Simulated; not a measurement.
# CsSbF6, PBE: a self-consistent calculation at fixed positions

Program: an electronic-structure code (development build), plane waves with its own PAW datasets. The cell is strained, with displaced atoms. It was generated, and needn't be a real material.

## Input

Lengths are in Å, energies in eV and positions fractional. Keys for the starting density, mixing and convergence are left out.

```yaml
crystal:
  lattice:
    - [3.807851, 2.22598, 2.653208]
    - [-3.831187, 2.20146, 2.707016]
    - [-0.032903, -4.50374, 2.743334]
  atoms:
    - { symbol: Cs, position: [0.495169, 0.5035, 0.537142] }
    - { symbol: Sb, position: [0.959118, 0.007686, 0.008893] }
    - { symbol: F, position: [0.20431, 0.238826, 0.912912] }
    - { symbol: F, position: [0.943006, 0.21099, 0.289406] }
    - { symbol: F, position: [0.306054, 0.940567, 0.222591] }
    - { symbol: F, position: [0.814455, 0.741411, 0.121064] }
    - { symbol: F, position: [0.080514, 0.791789, 0.732154] }
    - { symbol: F, position: [0.725622, 0.096574, 0.849048] }
kpoints:
  mp_grid: { grid: [4, 4, 4], shift: [0.5, 0.5, 0.5] }
magnetization:
  spin_polarized: false
scf:
  occupations: { method: fermi_dirac }
  lower_state_search: "off"
hamiltonian:
  pseudopotentials: { kind: paw }
  xc: pbe
basis:
  ecutwfc: 420
```

## Result

- Free energy: -17003.5323 eV per cell, -2125.4415 eV per atom (its zero depends on the PAW datasets)
- Energy extrapolated to zero smearing: -17003.5323 eV per cell
- Valence electrons: 66
- k-points at the start of the run: 32
- Spin: not polarised

Electrons near each atom are the smooth valence density's integral over a sphere (radii in Å: Cs 1.40, Sb 1.40, F 0.96). The spheres may overlap, only waves up to 11 Å⁻¹ are summed, and the values aren't ionic charges.

| Atom | Electrons |
|---|---|
| Cs 1 | 6.70 |
| Sb 2 | 16.80 |
| F 3 | 6.83 |
| F 4 | 6.86 |
| F 5 | 6.70 |
| F 6 | 6.90 |
| F 7 | 6.74 |
| F 8 | 7.13 |

Long-wave Fourier components of the smooth valence density, as its integral over the cell times exp(-iG·r), in electrons:

| h k l | d, Å | Re | Im |
|---|---|---|---|
| 0 0 1 | 5.219 | 18.8 | -1.43 |
| 0 1 0 | 5.135 | 20.6 | -1.72 |
| 1 0 0 | 5.091 | 18.4 | 1.71 |
| 1 0 -1 | 3.873 | 13.0 | 5.25 |
| 0 1 -1 | 3.853 | 17.3 | 0.41 |
| 1 -1 0 | 3.819 | 15.1 | 1.76 |
| 0 1 1 | 3.494 | 17.5 | -4.56 |
| 1 0 1 | 3.451 | 14.7 | 2.77 |
| 1 1 0 | 3.440 | 12.3 | 0.67 |
| 1 -1 -1 | 3.103 | 9.90 | 3.17 |
| 1 1 -1 | 3.082 | 13.1 | 0.41 |
| 1 -1 1 | 3.062 | 12.2 | 2.17 |
| 1 1 1 | 2.701 | -16.3 | 7.22 |
| 0 0 2 | 2.610 | -3.52 | 1.98 |

This state isn't known to be the ground state.
